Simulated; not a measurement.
# Li2Zn2P2, BLYP: a self-consistent calculation at fixed positions

Program: an electronic-structure code (development build), plane waves with its own PAW datasets. The cell is a known structure type with other elements put in, at an estimated volume, with no exact symmetry. It was generated, and needn't be a real material.

## Input

Lengths are in Å, energies in eV and positions fractional. Keys for the starting density, mixing and convergence are left out.

```yaml
crystal:
  lattice:
    - [-2.77241592, 5.44926891, 2.80015968]
    - [2.80117051, 0.03165721, 2.76560084]
    - [2.87403982, 2.79605345, -0.0412131]
  atoms:
    - { symbol: Li, position: [0.389825, 0.131991, 0.710425] }
    - { symbol: Li, position: [0.884632, 0.631392, 0.760809] }
    - { symbol: Zn, position: [0.169612, 0.347787, 0.211973] }
    - { symbol: Zn, position: [0.616094, 0.851058, 0.23136] }
    - { symbol: P, position: [0.02188, 0.013187, 0.943528] }
    - { symbol: P, position: [0.512386, 0.525735, 0.020631] }
kpoints:
  mp_grid: { grid: [3, 5, 6], shift: [0.5, 0.5, 0.5] }
magnetization:
  spin_polarized: false
scf:
  occupations: { method: methfessel_paxton, width: 0.0297 }
  lower_state_search: "off"
hamiltonian:
  pseudopotentials: { kind: paw }
  xc: blyp
basis:
  ecutwfc: 420
```

## Result

- Free energy: -8588.6986 eV per cell, -1431.4498 eV per atom (its zero depends on the PAW datasets)
- Energy extrapolated to zero smearing: -8588.6986 eV per cell
- Valence electrons: 40
- k-points at the start of the run: 45
- Spin: not polarised

Electrons near each atom are the smooth valence density's integral over a sphere (radii in Å: Li 1.40, Zn 1.40, P 1.39). The spheres may overlap, only waves up to 11 Å⁻¹ are summed, and the values aren't ionic charges.

| Atom | Electrons |
|---|---|
| Li 1 | 3.32 |
| Li 2 | 3.11 |
| Zn 3 | 11.58 |
| Zn 4 | 11.61 |
| P 5 | 4.75 |
| P 6 | 5.09 |

Long-wave Fourier components of the smooth valence density, as the integral over the cell of the density times exp(-iG·r), in electrons:

| h k l | d, Å | Re | Im |
|---|---|---|---|
| 1 0 0 | 6.405 | -2.87 | -2.48 |
| 0 1 1 | 3.407 | -1.02 | 0.67 |
| 1 0 1 | 3.373 | -1.04 | 2.69 |
| 0 1 0 | 3.349 | 0.14 | 0.05 |
| 0 0 1 | 3.289 | 7.16 | -13.0 |
| 1 1 1 | 3.226 | 0.19 | 12.6 |
| 2 0 0 | 3.202 | 1.11 | -13.2 |
| 1 -1 0 | 3.177 | 8.68 | 12.7 |
| 1 -1 -1 | 2.829 | -14.7 | 7.08 |
| 1 1 0 | 2.794 | -16.5 | -1.10 |
| 2 0 1 | 2.751 | -16.0 | 0.62 |
| 1 0 -1 | 2.619 | 2.02 | -3.48 |
| 2 1 1 | 2.541 | 2.86 | -2.21 |
| 2 -1 0 | 2.518 | 2.02 | -4.95 |

This state isn't known to be the ground state.
